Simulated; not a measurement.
# AuCu3, PBE with spin-orbit coupling: a self-consistent calculation at fixed positions

Program: an electronic-structure code (development build), plane waves with its own PAW datasets. The cell is strained, with displaced atoms. It was generated, and needn't be a real material.

## Input

Lengths are in Å, energies in eV and positions fractional. Keys for the starting density, mixing and convergence are left out.

```yaml
crystal:
  lattice:
    - [3.851218, -0.039757, -0.028263]
    - [-0.039757, 3.78852, 0.055739]
    - [-0.028263, 0.055739, 3.637427]
  atoms:
    - { symbol: Au, position: [0.003857, 0.064795, 0.015068] }
    - { symbol: Cu, position: [0.921824, 0.619454, 0.464545], spin: 1, spin_axis: [-0.00777, 0.01532, 0.99985] }
    - { symbol: Cu, position: [0.48481, 0.003259, 0.478452], spin: 1, spin_axis: [-0.00777, 0.01532, 0.99985] }
    - { symbol: Cu, position: [0.543885, 0.53562, 0.945658], spin: 1, spin_axis: [-0.00777, 0.01532, 0.99985] }
kpoints:
  mp_grid: { grid: [5, 5, 5], shift: [0.5, 0.5, 0.5] }
magnetization:
  noncollinear: true
  spin_orbit: true
scf:
  occupations: { method: fermi_dirac }
hamiltonian:
  pseudopotentials: { kind: paw_fr }
  xc: pbe
basis:
  ecutwfc: 420
```

## Result

- Free energy: -33062.6601 eV per cell, -8265.6650 eV per atom (its zero depends on the PAW datasets)
- Energy extrapolated to zero smearing: -33062.6378 eV per cell
- Valence electrons: 76
- k-points at the start of the run: 125
- Spin: spinor wavefunctions, with every site's spin moment under 0.01 μB

Electrons near each atom are the smooth valence density's integral over a sphere (radii in Å: Au 1.40, Cu 1.40). The spheres may overlap, only waves up to 11 Å⁻¹ are summed, and the values aren't ionic charges.

| Atom | Electrons |
|---|---|
| Au 1 | 18.09 |
| Cu 2 | 18.98 |
| Cu 3 | 18.83 |
| Cu 4 | 18.76 |

Long-wave Fourier components of the smooth valence density, as its integral over the cell times exp(-iG·r), in electrons:

| h k l | d, Å | Re | Im |
|---|---|---|---|
| 1 0 0 | 3.850 | -3.24 | 10.1 |
| 0 1 0 | 3.787 | 1.47 | 8.61 |
| 0 0 1 | 3.636 | -2.64 | -1.62 |
| 1 -1 0 | 2.728 | 5.49 | -11.5 |
| 1 1 0 | 2.673 | -5.48 | -8.47 |
| 1 0 -1 | 2.663 | -0.34 | 4.50 |
| 0 1 1 | 2.663 | -6.31 | -15.1 |
| 1 0 1 | 2.624 | -0.47 | -7.93 |
| 0 1 -1 | 2.584 | -7.59 | -4.92 |
| 1 -1 -1 | 2.216 | 37.2 | 9.26 |
| 1 1 1 | 2.165 | 42.6 | -3.80 |
| 1 -1 1 | 2.149 | 31.9 | 20.5 |
| 1 1 -1 | 2.142 | 37.9 | -17.8 |
| 2 0 0 | 1.925 | 32.8 | 5.15 |

This state isn't known to be the ground state.
